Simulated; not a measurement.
# Mn8Br15, a composed functional: a self-consistent calculation at fixed positions

Program: an electronic-structure code (development build), plane waves with its own PAW datasets. The cell is a crystal's, with a point defect. It was generated, and needn't be a real material.

## Input

Lengths are in Å, energies in eV and positions fractional. Keys for the starting density, mixing and convergence are left out.

```yaml
crystal:
  lattice:
    - [2.040603, 3.49734, -6.168841]
    - [-3.813276, 6.564012, -0.147496]
    - [9.954695, 3.387372, 6.033446]
  atoms:
    - { symbol: Mn, position: [0.98676, 0.008977, 0.002553] }
    - { symbol: Mn, position: [0.995177, 0.501079, 0.007081] }
    - { symbol: Mn, position: [0.241691, 0.251782, 0.243547] }
    - { symbol: Mn, position: [0.260016, 0.748118, 0.242802] }
    - { symbol: Mn, position: [0.488001, 0.007909, 0.489816] }
    - { symbol: Mn, position: [0.484335, 0.475836, 0.501221] }
    - { symbol: Mn, position: [0.746583, 0.253904, 0.752589] }
    - { symbol: Mn, position: [0.748868, 0.759037, 0.747937] }
    - { symbol: Br, position: [0.122944, 0.08522, 0.402538] }
    - { symbol: Br, position: [0.152063, 0.562408, 0.380891] }
    - { symbol: Br, position: [0.409658, 0.291292, 0.642569] }
    - { symbol: Br, position: [0.406147, 0.805418, 0.65162] }
    - { symbol: Br, position: [0.653763, 0.051665, 0.893572] }
    - { symbol: Br, position: [0.636348, 0.594814, 0.892545] }
    - { symbol: Br, position: [0.877974, 0.309649, 0.144101] }
    - { symbol: Br, position: [0.899191, 0.810766, 0.139112] }
    - { symbol: Br, position: [0.113893, 0.182282, 0.855547] }
    - { symbol: Br, position: [0.10987, 0.677639, 0.853632] }
    - { symbol: Br, position: [0.345081, 0.42761, 0.113439] }
    - { symbol: Br, position: [0.382235, 0.939691, 0.097768] }
    - { symbol: Br, position: [0.596837, 0.175069, 0.35423] }
    - { symbol: Br, position: [0.597006, 0.69121, 0.342242] }
    - { symbol: Br, position: [0.857781, 0.923611, 0.592538] }
kpoints:
  mp_grid: { grid: [3, 3, 2], shift: [0.0, 0.5, 0.0] }
magnetization:
  spin_polarized: false
scf:
  occupations: { method: fermi_dirac }
  lower_state_search: "off"
hamiltonian:
  pseudopotentials: { kind: paw }
  xc: { exchange: r2scan, correlation: pbe }
basis:
  ecutwfc: 500
```

## Result

- Free energy: -73111.4179 eV per cell, -3178.7573 eV per atom (its zero depends on the PAW datasets)
- Energy extrapolated to zero smearing: -73110.6528 eV per cell
- Valence electrons: 225
- k-points at the start of the run: 10
- Spin: not polarised

Electrons near each atom are the smooth valence density's integral over a sphere (radii in Å: Mn 1.40, Br 1.40). The spheres may overlap, only waves up to 11 Å⁻¹ are summed, and the values aren't ionic charges.

| Atom | Electrons |
|---|---|
| Mn 1 | 13.90 |
| Mn 2 | 13.89 |
| Mn 3 | 13.96 |
| Mn 4 | 13.88 |
| Mn 5 | 13.95 |
| Mn 6 | 13.87 |
| Mn 7 | 13.79 |
| Mn 8 | 13.93 |
| Br 9 | 6.07 |
| Br 10 | 6.12 |
| Br 11 | 6.13 |
| Br 12 | 6.07 |
| Br 13 | 6.11 |
| Br 14 | 6.08 |
| Br 15 | 6.10 |
| Br 16 | 6.12 |
| Br 17 | 6.08 |
| Br 18 | 6.07 |
| Br 19 | 6.13 |
| Br 20 | 6.07 |
| Br 21 | 6.12 |
| Br 22 | 6.08 |
| Br 23 | 6.07 |

Long-wave Fourier components of the smooth valence density, as its integral over the cell times exp(-iG·r), in electrons:

| h k l | d, Å | Re | Im |
|---|---|---|---|
| 0 0 1 | 11.924 | 7.15 | -6.33 |
| 0 1 0 | 7.165 | 7.21 | -0.31 |
| 1 0 0 | 7.068 | -5.69 | -4.64 |
| 0 1 -1 | 6.668 | -1.58 | -2.90 |
| 1 0 -1 | 6.094 | 106 | 8.79 |
| 1 0 1 | 6.067 | 4.83 | 3.60 |
| 0 0 2 | 5.962 | -2.23 | 3.43 |
| 1 1 0 | 5.938 | -2.11 | 8.72 |
| 0 1 1 | 5.723 | -6.85 | 6.02 |
| 1 1 -1 | 5.657 | 1.84 | -9.25 |
| 1 1 1 | 5.029 | -4.80 | -5.39 |
| 0 1 -2 | 5.027 | 2.20 | -1.77 |
| 1 0 -2 | 4.569 | 5.96 | -1.82 |
| 1 1 -2 | 4.554 | -5.21 | 6.12 |

This state isn't known to be the ground state.
